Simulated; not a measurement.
# Te2H2Ge2Dy2, r2SCAN: a self-consistent calculation at fixed positions

Program: an electronic-structure code (development build), plane waves with its own PAW datasets. The cell is a known structure type with other elements put in, at an estimated volume. It was generated, and needn't be a real material.

## Input

Lengths are in Å, energies in eV and positions fractional. Keys for the starting density, mixing and convergence are left out.

```yaml
crystal:
  lattice:
    - [2.22955389, 3.86169484, 0.0]
    - [-4.45910779, 7.72338968, 0.0]
    - [0.0, 0.0, 5.1558659]
  atoms:
    - { symbol: Te, position: [0.6667, 0.3333, 0.5652] }
    - { symbol: Te, position: [0.6667, 0.8333, 0.5652] }
    - { symbol: H, position: [0.6667, 0.3333, 0.9293] }
    - { symbol: H, position: [0.6667, 0.8333, 0.9293] }
    - { symbol: Ge, position: [0.3333, 0.1667, 0.4243] }
    - { symbol: Ge, position: [0.3333, 0.6667, 0.4243] }
    - { symbol: Dy, position: [0.0, 0.0, 0.0] }
    - { symbol: Dy, position: [0.0, 0.5, 0.0] }
kpoints:
  mp_grid: { grid: [5, 3, 4], shift: [0.5, 0.0, 0.0] }
magnetization:
  spin_polarized: true
scf:
  occupations: { method: cold, width: 0.0238 }
hamiltonian:
  pseudopotentials: { kind: paw }
  xc: r2scan
basis:
  ecutwfc: 500
```

## Result

- Free energy: -43862.3611 eV per cell, -5482.7951 eV per atom (its zero depends on the PAW datasets)
- Energy extrapolated to zero smearing: -43862.3611 eV per cell
- Valence electrons: 102
- k-points at the start of the run: 31 (the crystal's symmetry wasn't imposed)
- Spin: collinear
- Total spin moment of the cell: about 9.0 μB

Electrons near each atom are the smooth valence density's integral over a sphere (radii in Å: Te 1.40, H 0.66, Ge 1.40, Dy 1.40). The spheres may overlap, only waves up to 11 Å⁻¹ are summed, and the values aren't ionic charges. The spin moments are the program's own, from other spheres that don't overlap.

| Atom | Electrons | Spin moment, μB |
|---|---|---|
| Te 1 | 14.22 | 0.00 |
| Te 2 | 14.22 | 0.00 |
| H 3 | 0.65 | 0.00 |
| H 4 | 0.65 | 0.00 |
| Ge 5 | 12.93 | 0.00 |
| Ge 6 | 12.93 | 0.00 |
| Dy 7 | 17.71 | 4.37 |
| Dy 8 | 17.71 | 4.37 |

Long-wave Fourier components of the smooth valence density, as its integral over the cell times exp(-iG·r), in electrons:

| h k l | d, Å | Re | Im |
|---|---|---|---|
| 0 0 1 | 5.156 | -10.8 | -0.11 |
| 0 2 0 | 3.862 | 6.15 | 1.91 |
| 1 0 0 | 3.862 | 6.18 | 1.91 |
| 1 2 0 | 3.862 | 6.18 | -1.91 |
| 0 2 1 | 3.091 | 27.8 | 1.48 |
| 0 2 -1 | 3.091 | 57.5 | 0.60 |
| 1 0 1 | 3.091 | 27.8 | 1.49 |
| 1 0 -1 | 3.091 | 57.5 | 0.60 |
| 1 2 1 | 3.091 | 57.5 | -0.60 |
| 1 2 -1 | 3.091 | 27.8 | -1.49 |
| 0 0 2 | 2.578 | 44.6 | 2.96 |
| 1 -2 0 | 2.230 | 50.5 | 0.00 |
| 1 4 0 | 2.230 | 50.5 | 0.00 |
| 2 2 0 | 2.230 | 50.5 | 0.00 |

This state isn't known to be the ground state. An open f shell has many self-consistent states, and a run often ends in a higher one.
